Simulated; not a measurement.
# K3Cl6Sc, PBE: a self-consistent calculation at fixed positions

Program: an electronic-structure code (development build), plane waves with its own PAW datasets. The cell is a known structure type with other elements put in, then strained and with its atoms displaced. It was generated, and needn't be a real material.

## Input

Lengths are in Å, energies in eV and positions fractional. Keys for the starting density, mixing and convergence are left out.

```yaml
crystal:
  lattice:
    - [-0.01443, 5.352868, 5.365822]
    - [5.569997, -0.156057, 5.507448]
    - [5.496266, 5.420763, -0.082325]
  atoms:
    - { symbol: K, position: [0.274105, 0.259083, 0.220032] }
    - { symbol: K, position: [0.754398, 0.736856, 0.733757] }
    - { symbol: K, position: [0.495147, 0.496832, 0.545386] }
    - { symbol: Cl, position: [0.223891, 0.804091, 0.715384] }
    - { symbol: Cl, position: [0.709108, 0.22217, 0.774263] }
    - { symbol: Cl, position: [0.727606, 0.257236, 0.226151] }
    - { symbol: Cl, position: [0.240596, 0.736587, 0.268901] }
    - { symbol: Cl, position: [0.730053, 0.720373, 0.210163] }
    - { symbol: Cl, position: [0.183767, 0.236575, 0.816007] }
    - { symbol: Sc, position: [0.9996, 0.969839, 0.99622] }
kpoints:
  mp_grid: { grid: [3, 3, 3], shift: [0.5, 0.0, 0.5] }
magnetization:
  spin_polarized: false
scf:
  occupations: { method: fermi_dirac, width: 0.0853 }
  lower_state_search: "off"
hamiltonian:
  pseudopotentials: { kind: paw }
  xc: pbe
basis:
  ecutwfc: 420
```

## Result

- Free energy: -13244.3105 eV per cell, -1324.4311 eV per atom (its zero depends on the PAW datasets)
- Energy extrapolated to zero smearing: -13244.3105 eV per cell
- Valence electrons: 80
- k-points at the start of the run: 14
- Spin: not polarised

Electrons near each atom are the smooth valence density's integral over a sphere (radii in Å: K 1.40, Cl 1.28, Sc 1.40). The spheres may overlap, only waves up to 11 Å⁻¹ are summed, and the values aren't ionic charges.

| Atom | Electrons |
|---|---|
| K 1 | 7.76 |
| K 2 | 7.76 |
| K 3 | 8.02 |
| Cl 4 | 6.23 |
| Cl 5 | 6.24 |
| Cl 6 | 6.17 |
| Cl 7 | 6.17 |
| Cl 8 | 6.20 |
| Cl 9 | 6.20 |
| Sc 10 | 9.18 |

Long-wave Fourier components of the smooth valence density, as its integral over the cell times exp(-iG·r), in electrons:

| h k l | d, Å | Re | Im |
|---|---|---|---|
| 0 1 0 | 6.487 | 2.08 | 1.10 |
| 0 0 1 | 6.373 | 6.34 | 1.87 |
| 1 0 0 | 6.267 | 1.27 | 0.31 |
| 1 1 1 | 6.245 | -0.20 | 2.74 |
| 0 1 1 | 5.540 | 12.4 | -1.67 |
| 1 1 0 | 5.474 | 13.6 | 1.35 |
| 1 0 1 | 5.461 | 12.0 | 3.38 |
| 0 1 -1 | 3.947 | 15.8 | -6.52 |
| 1 -1 0 | 3.920 | 16.4 | -4.83 |
| 1 2 1 | 3.914 | 16.4 | 1.52 |
| 1 0 -1 | 3.874 | 16.5 | -0.96 |
| 1 1 2 | 3.859 | 13.6 | 0.00 |
| 2 1 1 | 3.790 | 17.3 | -5.24 |
| 0 2 1 | 3.369 | -3.09 | 4.08 |

This state isn't known to be the ground state.
